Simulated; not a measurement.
# Er4TmGe4Ni2, PBE: a self-consistent calculation at fixed positions

Program: an electronic-structure code (development build), plane waves with its own PAW datasets. The cell is disordered. It was generated, and needn't be a real material.

## Input

Lengths are in Å, energies in eV and positions fractional. Keys for the starting density, mixing and convergence are left out.

```yaml
crystal:
  lattice:
    - [5.899546, -0.366709, -0.981744]
    - [1.664167, 6.764282, 0.165155]
    - [0.204442, 0.61788, 5.254088]
  atoms:
    - { symbol: Er, position: [0.358308, 0.760318, 0.263003] }
    - { symbol: Er, position: [0.759082, 0.739234, 0.688047] }
    - { symbol: Er, position: [0.097576, 0.426453, 0.255118] }
    - { symbol: Er, position: [0.072648, 0.03391, 0.562919] }
    - { symbol: Tm, position: [0.508653, 0.085186, 0.912641] }
    - { symbol: Ge, position: [0.685098, 0.325559, 0.298864] }
    - { symbol: Ge, position: [0.220538, 0.666741, 0.804462] }
    - { symbol: Ge, position: [0.144518, 0.368222, 0.773567] }
    - { symbol: Ge, position: [0.075942, 0.102569, 0.048466] }
    - { symbol: Ni, position: [0.807158, 0.772125, 0.188253] }
    - { symbol: Ni, position: [0.781494, 0.319019, 0.73753] }
kpoints:
  mp_grid: { grid: [3, 3, 4], shift: [0.5, 0.5, 0.5] }
magnetization:
  spin_polarized: false
scf:
  occupations: { method: fermi_dirac }
  lower_state_search: "off"
hamiltonian:
  pseudopotentials: { kind: paw }
  xc: pbe
basis:
  ecutwfc: 420
```

## Result

- Free energy: -90114.0581 eV per cell, -8192.1871 eV per atom (its zero depends on the PAW datasets)
- Energy extrapolated to zero smearing: -90112.9248 eV per cell
- Valence electrons: 203
- k-points at the start of the run: 18
- Spin: not polarised

Electrons near each atom are the smooth valence density's integral over a sphere (radii in Å: Er 1.40, Tm 1.40, Ge 1.40, Ni 1.38). The spheres may overlap, only waves up to 11 Å⁻¹ are summed, and the values aren't ionic charges.

| Atom | Electrons |
|---|---|
| Er 1 | 20.29 |
| Er 2 | 20.23 |
| Er 3 | 20.37 |
| Er 4 | 20.42 |
| Tm 5 | 21.16 |
| Ge 6 | 12.96 |
| Ge 7 | 13.32 |
| Ge 8 | 13.76 |
| Ge 9 | 13.49 |
| Ni 10 | 17.62 |
| Ni 11 | 17.89 |

Long-wave Fourier components of the smooth valence density, as its integral over the cell times exp(-iG·r), in electrons:

| h k l | d, Å | Re | Im |
|---|---|---|---|
| 0 1 0 | 6.761 | 4.15 | -0.14 |
| 1 0 0 | 5.826 | 27.0 | 1.13 |
| 0 0 1 | 5.169 | 9.13 | 6.83 |
| 1 1 0 | 4.912 | -11.7 | -15.2 |
| 0 1 1 | 4.498 | 23.0 | 2.25 |
| 1 0 -1 | 4.218 | -4.70 | -8.40 |
| 1 -1 0 | 4.041 | -9.35 | 11.2 |
| 0 1 -1 | 3.802 | -7.97 | -14.8 |
| 1 0 1 | 3.590 | -24.5 | -3.79 |
| 1 1 -1 | 3.579 | -16.4 | 19.1 |
| 1 -1 -1 | 3.579 | -27.2 | 0.62 |
| 1 1 1 | 3.543 | -26.9 | 11.2 |
| 0 2 0 | 3.381 | -31.8 | 5.90 |
| 1 2 0 | 3.208 | -0.70 | -23.3 |

This state isn't known to be the ground state.
